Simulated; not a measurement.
# ZnI2, PBE: a self-consistent calculation at fixed positions

Program: an electronic-structure code (development build), plane waves with its own PAW datasets. The cell matches entry 9009137 of the Crystallography Open Database, at 1.016 times its volume per atom.

## Input

Lengths are in Å, energies in eV and positions fractional. Keys for the starting density, mixing and convergence are left out.

```yaml
crystal:
  lattice:
    - [4.272818, 0.0, 0.0]
    - [-2.136409, 3.700371, 0.0]
    - [-2.136409, 1.233457, 7.205148]
  atoms:
    - { symbol: Zn, position: [0.0, 0.0, 0.0] }
    - { symbol: I, position: [0.25, 0.75, 0.75] }
    - { symbol: I, position: [0.75, 0.25, 0.25] }
kpoints:
  mp_grid: { grid: [5, 5, 3], shift: [0.0, 0.0, 0.5] }
magnetization:
  spin_polarized: false
scf:
  occupations: { method: fermi_dirac }
  lower_state_search: "off"
hamiltonian:
  pseudopotentials: { kind: paw }
  xc: pbe
basis:
  ecutwfc: 420
```

## Result

- Free energy: -18345.9758 eV per cell, -6115.3253 eV per atom (its zero depends on the PAW datasets)
- Energy extrapolated to zero smearing: -18345.9757 eV per cell
- Valence electrons: 46
- k-points at the start of the run: 24
- Spin: not polarised

Electrons near each atom are the smooth valence density's integral over a sphere (radii in Å: Zn 1.40, I 1.40). The spheres may overlap, only waves up to 11 Å⁻¹ are summed, and the values aren't ionic charges.

| Atom | Electrons |
|---|---|
| Zn 1 | 10.72 |
| I 2 | 15.02 |
| I 3 | 15.02 |

Long-wave Fourier components of the smooth valence density, as the integral over the cell of the density times exp(-iG·r), in electrons:

| h k l | d, Å | Re | Im |
|---|---|---|---|
| 0 0 1 | 7.205 | 11.0 | 0.00 |
| 0 1 0 | 3.647 | 9.13 | 0.00 |
| 1 0 0 | 3.647 | 9.13 | 0.00 |
| 1 -1 -1 | 3.647 | 9.13 | 0.00 |
| 0 0 2 | 3.603 | -14.1 | 0.00 |
| 0 1 1 | 3.501 | -13.8 | 0.00 |
| 1 0 -1 | 3.501 | -13.8 | 0.00 |
| 1 -1 0 | 3.501 | -13.8 | 0.00 |
| 0 1 -1 | 3.053 | 28.9 | 0.00 |
| 1 0 1 | 3.053 | 28.9 | 0.00 |
| 1 -1 -2 | 3.053 | 28.9 | 0.00 |
| 0 1 2 | 2.811 | 7.98 | 0.00 |
| 1 0 -2 | 2.811 | 7.98 | 0.00 |
| 1 -1 1 | 2.811 | 7.98 | 0.00 |

This state isn't known to be the ground state.
